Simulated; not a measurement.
# NiZn15Se16, PBE +U: a self-consistent calculation at fixed positions

Program: an electronic-structure code (development build), plane waves with its own PAW datasets. The cell is a crystal's, with a point defect. It was generated, and needn't be a real material.

## Input

Lengths are in Å, energies in eV and positions fractional. Keys for the starting density, mixing and convergence are left out.

```yaml
crystal:
  lattice:
    - [-5.61724025, 5.61724025, 5.61724025]
    - [5.61724025, -5.61724025, 5.61724025]
    - [5.61724025, 5.61724025, -5.61724025]
  atoms:
    - { symbol: Ni, position: [0.0, 0.0, 0.0], spin: 3.0 }
    - { symbol: Zn, position: [0.0, 0.25, 0.75] }
    - { symbol: Zn, position: [0.0, 0.5, 0.5] }
    - { symbol: Zn, position: [0.0, 0.75, 0.25] }
    - { symbol: Zn, position: [0.25, 0.0, 0.75] }
    - { symbol: Zn, position: [0.25, 0.25, 0.5] }
    - { symbol: Zn, position: [0.25, 0.5, 0.25] }
    - { symbol: Zn, position: [0.25, 0.75, 0.0] }
    - { symbol: Zn, position: [0.5, 0.0, 0.5] }
    - { symbol: Zn, position: [0.5, 0.25, 0.25] }
    - { symbol: Zn, position: [0.5, 0.5, 0.0] }
    - { symbol: Zn, position: [0.5, 0.75, 0.75] }
    - { symbol: Zn, position: [0.75, 0.0, 0.25] }
    - { symbol: Zn, position: [0.75, 0.25, 0.0] }
    - { symbol: Zn, position: [0.75, 0.5, 0.75] }
    - { symbol: Zn, position: [0.75, 0.75, 0.5] }
    - { symbol: Se, position: [0.25, 0.25, 0.25] }
    - { symbol: Se, position: [0.25, 0.5, 0.0] }
    - { symbol: Se, position: [0.25, 0.75, 0.75] }
    - { symbol: Se, position: [0.25, 0.0, 0.5] }
    - { symbol: Se, position: [0.5, 0.25, 0.0] }
    - { symbol: Se, position: [0.5, 0.5, 0.75] }
    - { symbol: Se, position: [0.5, 0.75, 0.5] }
    - { symbol: Se, position: [0.5, 0.0, 0.25] }
    - { symbol: Se, position: [0.75, 0.25, 0.75] }
    - { symbol: Se, position: [0.75, 0.5, 0.5] }
    - { symbol: Se, position: [0.75, 0.75, 0.25] }
    - { symbol: Se, position: [0.75, 0.0, 0.0] }
    - { symbol: Se, position: [0.0, 0.25, 0.5] }
    - { symbol: Se, position: [0.0, 0.5, 0.25] }
    - { symbol: Se, position: [0.0, 0.75, 0.0] }
    - { symbol: Se, position: [0.0, 0.0, 0.75] }
kpoints:
  mp_grid: { grid: [3, 3, 3], shift: [0.0, 0.0, 0.0] }
magnetization:
  spin_polarized: true
scf:
  occupations: { method: gaussian, width: 0.0297 }
hamiltonian:
  pseudopotentials: { kind: paw }
  xc: pbe
  hubbard:
    projectors: all-electron-ortho-atomic
    sites: [{ species: Ni, l: d, u_eff: 4.37 }]
basis:
  ecutwfc: 420
total_charge: 1
```

## Result

- Free energy: -143156.9556 eV per cell, -4473.6549 eV per atom (its zero depends on the PAW datasets)
- Energy extrapolated to zero smearing: -143156.9544 eV per cell
- Valence electrons: 453
- k-points at the start of the run: 14 (the crystal's symmetry wasn't imposed)
- Spin: collinear

Electrons near each atom are the smooth valence density's integral over a sphere (radii in Å: Ni 1.38, Zn 1.40, Se 1.40). The spheres may overlap, only waves up to 11 Å⁻¹ are summed, and the values aren't ionic charges. The spin moments are the program's own, from other spheres that don't overlap.

| Atom | Electrons | Spin moment, μB |
|---|---|---|
| Ni 1 | 17.28 | 1.49 |
| Zn 2 | 11.35 | 0.00 |
| Zn 3 | 11.35 | 0.00 |
| Zn 4 | 11.35 | 0.00 |
| Zn 5 | 11.35 | 0.00 |
| Zn 6 | 11.35 | 0.00 |
| Zn 7 | 11.35 | 0.00 |
| Zn 8 | 11.35 | 0.00 |
| Zn 9 | 11.35 | 0.00 |
| Zn 10 | 11.35 | 0.00 |
| Zn 11 | 11.35 | 0.00 |
| Zn 12 | 11.35 | 0.00 |
| Zn 13 | 11.35 | 0.00 |
| Zn 14 | 11.35 | 0.00 |
| Zn 15 | 11.35 | 0.00 |
| Zn 16 | 11.35 | 0.00 |
| Se 17 | 15.14 | 0.04 |
| Se 18 | 15.14 | 0.00 |
| Se 19 | 15.15 | 0.00 |
| Se 20 | 15.15 | 0.00 |
| Se 21 | 15.15 | 0.00 |
| Se 22 | 15.15 | 0.00 |
| Se 23 | 15.15 | 0.00 |
| Se 24 | 15.15 | 0.00 |
| Se 25 | 15.14 | 0.00 |
| Se 26 | 15.15 | 0.00 |
| Se 27 | 15.15 | 0.00 |
| Se 28 | 15.14 | 0.04 |
| Se 29 | 15.15 | 0.00 |
| Se 30 | 15.14 | 0.00 |
| Se 31 | 15.15 | 0.01 |
| Se 32 | 15.14 | 0.04 |

Eigenvalues of the Hubbard occupation matrices (spin up; spin down):

- Ni 1 3d: 0.99 0.99 0.99 0.99 0.99; 0.25 0.25 0.98 0.99 0.99

Long-wave Fourier components of the smooth valence density, as its integral over the cell times exp(-iG·r), in electrons:

| h k l | d, Å | Re | Im |
|---|---|---|---|
| 0 0 1 | 7.944 | 5.88 | 0.00 |
| 0 1 0 | 7.944 | 5.87 | -0.01 |
| 0 1 -1 | 7.944 | 5.87 | -0.01 |
| 1 0 0 | 7.944 | 5.88 | 0.00 |
| 1 0 -1 | 7.944 | 5.88 | 0.00 |
| 1 -1 0 | 7.944 | 5.87 | 0.01 |
| 1 1 -1 | 5.617 | 5.74 | 0.00 |
| 1 -1 1 | 5.617 | 5.74 | 0.00 |
| 1 -1 -1 | 5.617 | 5.74 | 0.00 |
| 0 1 1 | 4.587 | 5.60 | -0.02 |
| 0 1 -2 | 4.587 | 5.60 | -0.02 |
| 0 2 -1 | 4.587 | 5.59 | -0.02 |
| 1 0 1 | 4.587 | 5.62 | -0.01 |
| 1 0 -2 | 4.587 | 5.62 | -0.01 |

This state isn't known to be the ground state.
